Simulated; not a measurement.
# In3Ce2Pd3, PBE: a self-consistent calculation at fixed positions

Program: an electronic-structure code (development build), plane waves with its own PAW datasets. The cell is a crystal's, with a point defect. It was generated, and needn't be a real material.

## Input

Lengths are in Å, energies in eV and positions fractional. Keys for the starting density, mixing and convergence are left out.

```yaml
crystal:
  lattice:
    - [3.882378, 6.729165, -0.057768]
    - [-3.851442, 6.711304, -0.000192]
    - [-0.030038, -0.017458, 4.023084]
  atoms:
    - { symbol: In, position: [0.238615, 0.750332, 0.516232] }
    - { symbol: In, position: [0.787655, 0.956791, 0.444109] }
    - { symbol: In, position: [0.992597, 0.23857, 0.524792] }
    - { symbol: Ce, position: [0.412507, 0.010013, 0.988307] }
    - { symbol: Ce, position: [0.960981, 0.63274, 0.982142] }
    - { symbol: Pd, position: [0.348831, 0.325131, 0.492737] }
    - { symbol: Pd, position: [0.66407, 0.686213, 0.535814] }
    - { symbol: Pd, position: [0.022845, 0.982352, 0.015808] }
kpoints:
  mp_grid: { grid: [3, 3, 5], shift: [0.0, 0.5, 0.0] }
magnetization:
  spin_polarized: false
scf:
  occupations: { method: fermi_dirac }
  lower_state_search: "off"
hamiltonian:
  pseudopotentials: { kind: paw }
  xc: pbe
basis:
  ecutwfc: 420
```

## Result

- Free energy: -50865.7429 eV per cell, -6358.2179 eV per atom (its zero depends on the PAW datasets)
- Energy extrapolated to zero smearing: -50865.4918 eV per cell
- Valence electrons: 117
- k-points at the start of the run: 23
- Spin: not polarised

Electrons near each atom are the smooth valence density's integral over a sphere (radii in Å: In 1.40, Ce 1.40, Pd 1.40). The spheres may overlap, only waves up to 11 Å⁻¹ are summed, and the values aren't ionic charges.

| Atom | Electrons |
|---|---|
| In 1 | 11.54 |
| In 2 | 11.67 |
| In 3 | 11.45 |
| Ce 4 | 9.32 |
| Ce 5 | 9.41 |
| Pd 6 | 17.13 |
| Pd 7 | 17.29 |
| Pd 8 | 17.48 |

Long-wave Fourier components of the smooth valence density, as its integral over the cell times exp(-iG·r), in electrons:

| h k l | d, Å | Re | Im |
|---|---|---|---|
| 1 1 0 | 6.720 | -4.94 | 2.55 |
| 1 0 0 | 6.716 | 14.3 | -4.05 |
| 0 1 0 | 6.690 | 17.4 | 11.9 |
| 0 0 1 | 4.023 | -27.6 | 1.55 |
| 2 1 0 | 3.884 | 31.8 | -14.1 |
| 1 2 0 | 3.869 | 23.4 | 5.05 |
| 1 -1 0 | 3.867 | 27.8 | 3.28 |
| 1 0 -1 | 3.477 | 16.0 | -1.88 |
| 1 1 -1 | 3.465 | 0.85 | 1.04 |
| 0 1 1 | 3.461 | 14.9 | -1.99 |
| 1 1 1 | 3.438 | 14.5 | -3.94 |
| 0 1 -1 | 3.434 | 19.3 | 7.68 |
| 1 0 1 | 3.425 | 16.9 | -4.77 |
| 2 2 0 | 3.360 | -1.36 | -1.09 |

This state isn't known to be the ground state.
